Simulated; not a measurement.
# Hg8I4O4, PBE: a self-consistent calculation at fixed positions

Program: an electronic-structure code (development build), plane waves with its own PAW datasets. The cell matches entry 9015189 of the Crystallography Open Database, at 1.036 times its volume per atom.

## Input

Lengths are in Å, energies in eV and positions fractional. Keys for the starting density, mixing and convergence are left out.

```yaml
crystal:
  lattice:
    - [0.0, 7.064644, 0.0]
    - [8.906957, -3.532322, 0.0]
    - [1.364728, 0.0, -6.642547]
  atoms:
    - { symbol: Hg, position: [0.76004, 0.85326, 0.77805] }
    - { symbol: Hg, position: [0.90678, 0.14674, 0.72195] }
    - { symbol: Hg, position: [0.23996, 0.14674, 0.22195] }
    - { symbol: Hg, position: [0.09322, 0.85326, 0.27805] }
    - { symbol: Hg, position: [0.34078, 0.4898, 0.78933] }
    - { symbol: Hg, position: [0.85098, 0.5102, 0.71067] }
    - { symbol: Hg, position: [0.65922, 0.5102, 0.21067] }
    - { symbol: Hg, position: [0.14902, 0.4898, 0.28933] }
    - { symbol: I, position: [0.4464, 0.22788, 0.67677] }
    - { symbol: I, position: [0.21852, 0.77212, 0.82323] }
    - { symbol: I, position: [0.5536, 0.77212, 0.32323] }
    - { symbol: I, position: [0.78148, 0.22788, 0.17677] }
    - { symbol: O, position: [0.6605, 0.6056, 0.8411] }
    - { symbol: O, position: [0.0549, 0.3944, 0.6589] }
    - { symbol: O, position: [0.3395, 0.3944, 0.1589] }
    - { symbol: O, position: [0.9451, 0.6056, 0.3411] }
kpoints:
  mp_grid: { grid: [3, 2, 3], shift: [0.0, 0.5, 0.5] }
magnetization:
  spin_polarized: false
scf:
  occupations: { method: fermi_dirac }
  lower_state_search: "off"
hamiltonian:
  pseudopotentials: { kind: paw }
  xc: pbe
basis:
  ecutwfc: 420
```

## Result

- Free energy: -142823.4677 eV per cell, -8926.4667 eV per atom (its zero depends on the PAW datasets)
- Energy extrapolated to zero smearing: -142823.4667 eV per cell
- Valence electrons: 252
- k-points at the start of the run: 9
- Spin: not polarised

Electrons near each atom are the smooth valence density's integral over a sphere (radii in Å: Hg 1.40, I 1.40, O 0.95). The spheres may overlap, only waves up to 11 Å⁻¹ are summed, and the values aren't ionic charges.

| Atom | Electrons |
|---|---|
| Hg 1 | 18.55 |
| Hg 2 | 18.55 |
| Hg 3 | 18.55 |
| Hg 4 | 18.55 |
| Hg 5 | 18.52 |
| Hg 6 | 18.52 |
| Hg 7 | 18.52 |
| Hg 8 | 18.52 |
| I 9 | 15.06 |
| I 10 | 15.06 |
| I 11 | 15.06 |
| I 12 | 15.06 |
| O 13 | 5.56 |
| O 14 | 5.56 |
| O 15 | 5.56 |
| O 16 | 5.56 |

Long-wave Fourier components of the smooth valence density, as its integral over the cell times exp(-iG·r), in electrons:

| h k l | d, Å | Re | Im |
|---|---|---|---|
| 0 1 0 | 8.725 | -39.0 | 0.00 |
| 1 0 0 | 6.548 | 16.0 | 0.00 |
| 1 -1 0 | 6.548 | 16.0 | 0.00 |
| 1 0 1 | 4.850 | -29.6 | 0.00 |
| 1 -1 -1 | 4.850 | 29.6 | 0.00 |
| 1 0 -1 | 4.497 | 12.9 | 0.00 |
| 1 -1 1 | 4.497 | -12.9 | 0.00 |
| 1 1 0 | 4.490 | 4.18 | 0.00 |
| 1 -2 0 | 4.490 | 4.18 | 0.00 |
| 0 2 0 | 4.362 | 0.56 | 0.00 |
| 1 1 1 | 4.021 | -2.83 | 0.00 |
| 1 -2 -1 | 4.021 | 2.83 | 0.00 |
| 2 -1 0 | 3.532 | -35.6 | 0.00 |
| 1 1 -1 | 3.478 | 39.3 | 0.00 |

This state isn't known to be the ground state.
